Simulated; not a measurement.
# BrYO4Cs2, a composed functional: a self-consistent calculation at fixed positions

Program: an electronic-structure code (development build), plane waves with its own PAW datasets. The cell is a known structure type with other elements put in, at an estimated volume. It was generated, and needn't be a real material.

## Input

Lengths are in Å, energies in eV and positions fractional. Keys for the starting density, mixing and convergence are left out.

```yaml
crystal:
  lattice:
    - [4.061583, 0.0, 0.0]
    - [0.0, 4.061583, 0.0]
    - [0.0, 0.0, 9.601632]
  atoms:
    - { symbol: Br, position: [0.0, 0.0, 0.5] }
    - { symbol: "Y", position: [0.0, 0.0, 0.0] }
    - { symbol: O, position: [0.5, 0.0, 0.85] }
    - { symbol: O, position: [0.0, 0.5, 0.85] }
    - { symbol: O, position: [0.5, 0.0, 0.15] }
    - { symbol: O, position: [0.0, 0.5, 0.15] }
    - { symbol: Cs, position: [0.5, 0.5, 0.728] }
    - { symbol: Cs, position: [0.5, 0.5, 0.272] }
kpoints:
  mp_grid: { grid: [5, 5, 2], shift: [0.5, 0.5, 0.5] }
magnetization:
  spin_polarized: false
scf:
  occupations: { method: gaussian, width: 0.1854 }
  lower_state_search: "off"
hamiltonian:
  pseudopotentials: { kind: paw }
  xc: { exchange: { b88: 0.18, rpw86: 0.82 }, correlation: lyp }
basis:
  ecutwfc: 420
```

## Result

- Free energy: -20415.3136 eV per cell, -2551.9142 eV per atom (its zero depends on the PAW datasets)
- Energy extrapolated to zero smearing: -20415.2341 eV per cell
- Valence electrons: 60
- k-points at the start of the run: 6
- Spin: not polarised

Electrons near each atom are the smooth valence density's integral over a sphere (radii in Å: Br 1.40, Y 1.40, O 0.95, Cs 1.40). The spheres may overlap, only waves up to 11 Å⁻¹ are summed, and the values aren't ionic charges.

| Atom | Electrons |
|---|---|
| Br 1 | 5.96 |
| Y 2 | 8.71 |
| O 3 | 5.56 |
| O 4 | 5.56 |
| O 5 | 5.56 |
| O 6 | 5.56 |
| Cs 7 | 6.79 |
| Cs 8 | 6.79 |

Long-wave Fourier components of the smooth valence density, as its integral over the cell times exp(-iG·r), in electrons:

| h k l | d, Å | Re | Im |
|---|---|---|---|
| 0 0 1 | 9.602 | 15.1 | 0.00 |
| 0 0 2 | 4.801 | -4.87 | 0.00 |
| 0 1 0 | 4.062 | 1.79 | 0.00 |
| 1 0 0 | 4.062 | 1.79 | 0.00 |
| 0 1 1 | 3.741 | 3.74 | 0.00 |
| 0 1 -1 | 3.741 | 3.74 | 0.00 |
| 1 0 1 | 3.741 | 3.74 | 0.00 |
| 1 0 -1 | 3.741 | 3.74 | 0.00 |
| 0 0 3 | 3.200 | -12.6 | 0.00 |
| 0 1 2 | 3.101 | 14.5 | 0.00 |
| 0 1 -2 | 3.101 | 14.5 | 0.00 |
| 1 0 2 | 3.101 | 14.5 | 0.00 |
| 1 0 -2 | 3.101 | 14.5 | 0.00 |
| 1 1 0 | 2.872 | -4.54 | 0.00 |

This state isn't known to be the ground state.
